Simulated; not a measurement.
# K2H8B2, r2SCAN: a self-consistent calculation at fixed positions

Program: an electronic-structure code (development build), plane waves with its own PAW datasets. The cell is strained, with displaced atoms. It was generated, and needn't be a real material.

## Input

Lengths are in Å, energies in eV and positions fractional. Keys for the starting density, mixing and convergence are left out.

```yaml
crystal:
  lattice:
    - [4.527637, -0.11646, -0.047389]
    - [-0.11646, 4.712805, -0.162644]
    - [-0.066482, -0.228176, 6.894422]
  atoms:
    - { symbol: K, position: [0.755133, 0.239643, 0.252068] }
    - { symbol: K, position: [0.253727, 0.736485, 0.758943] }
    - { symbol: H, position: [0.268031, 0.538725, 0.155063] }
    - { symbol: H, position: [0.959814, 0.268634, 0.646961] }
    - { symbol: H, position: [0.24511, 0.955201, 0.143694] }
    - { symbol: H, position: [0.548242, 0.254904, 0.642547] }
    - { symbol: H, position: [0.756517, 0.440948, 0.856792] }
    - { symbol: H, position: [0.459577, 0.749075, 0.359466] }
    - { symbol: H, position: [0.754136, 0.020182, 0.869193] }
    - { symbol: H, position: [0.048786, 0.753645, 0.366554] }
    - { symbol: B, position: [0.761702, 0.256203, 0.771643] }
    - { symbol: B, position: [0.256218, 0.750262, 0.252784] }
kpoints:
  mp_grid: { grid: [4, 4, 3], shift: [0.5, 0.0, 0.5] }
magnetization:
  spin_polarized: false
scf:
  occupations: { method: fermi_dirac }
  lower_state_search: "off"
hamiltonian:
  pseudopotentials: { kind: paw }
  xc: r2scan
basis:
  ecutwfc: 500
```

## Result

- Free energy: -3529.9555 eV per cell, -294.1630 eV per atom (its zero depends on the PAW datasets)
- Energy extrapolated to zero smearing: -3529.9555 eV per cell
- Valence electrons: 32
- k-points at the start of the run: 24
- Spin: not polarised

Electrons near each atom are the smooth valence density's integral over a sphere (radii in Å: K 1.40, H 0.66, B 1.15). The spheres may overlap, only waves up to 11 Å⁻¹ are summed, and the values aren't ionic charges.

| Atom | Electrons |
|---|---|
| K 1 | 7.82 |
| K 2 | 7.82 |
| H 3 | 0.82 |
| H 4 | 0.76 |
| H 5 | 0.76 |
| H 6 | 0.73 |
| H 7 | 0.96 |
| H 8 | 0.82 |
| H 9 | 0.72 |
| H 10 | 0.77 |
| B 11 | 3.57 |
| B 12 | 3.62 |

Long-wave Fourier components of the smooth valence density, as the integral over the cell of the density times exp(-iG·r), in electrons:

| h k l | d, Å | Re | Im |
|---|---|---|---|
| 0 0 1 | 6.881 | 0.59 | -0.07 |
| 0 1 0 | 4.700 | -0.27 | 0.02 |
| 1 0 0 | 4.523 | 0.12 | -0.04 |
| 0 1 -1 | 4.011 | 5.15 | 1.13 |
| 1 0 -1 | 3.819 | -4.96 | -0.03 |
| 0 1 1 | 3.763 | -4.80 | -1.00 |
| 1 0 1 | 3.741 | 4.95 | 0.03 |
| 0 0 2 | 3.441 | -16.1 | 1.39 |
| 1 -1 0 | 3.346 | -16.0 | 1.31 |
| 1 1 0 | 3.178 | 15.3 | 0.21 |
| 1 -1 1 | 3.047 | -0.21 | 0.03 |
| 1 -1 -1 | 2.972 | -0.32 | 0.20 |
| 1 1 -1 | 2.956 | 0.39 | 0.20 |
| 0 1 -2 | 2.871 | 2.58 | 0.02 |

This state isn't known to be the ground state.
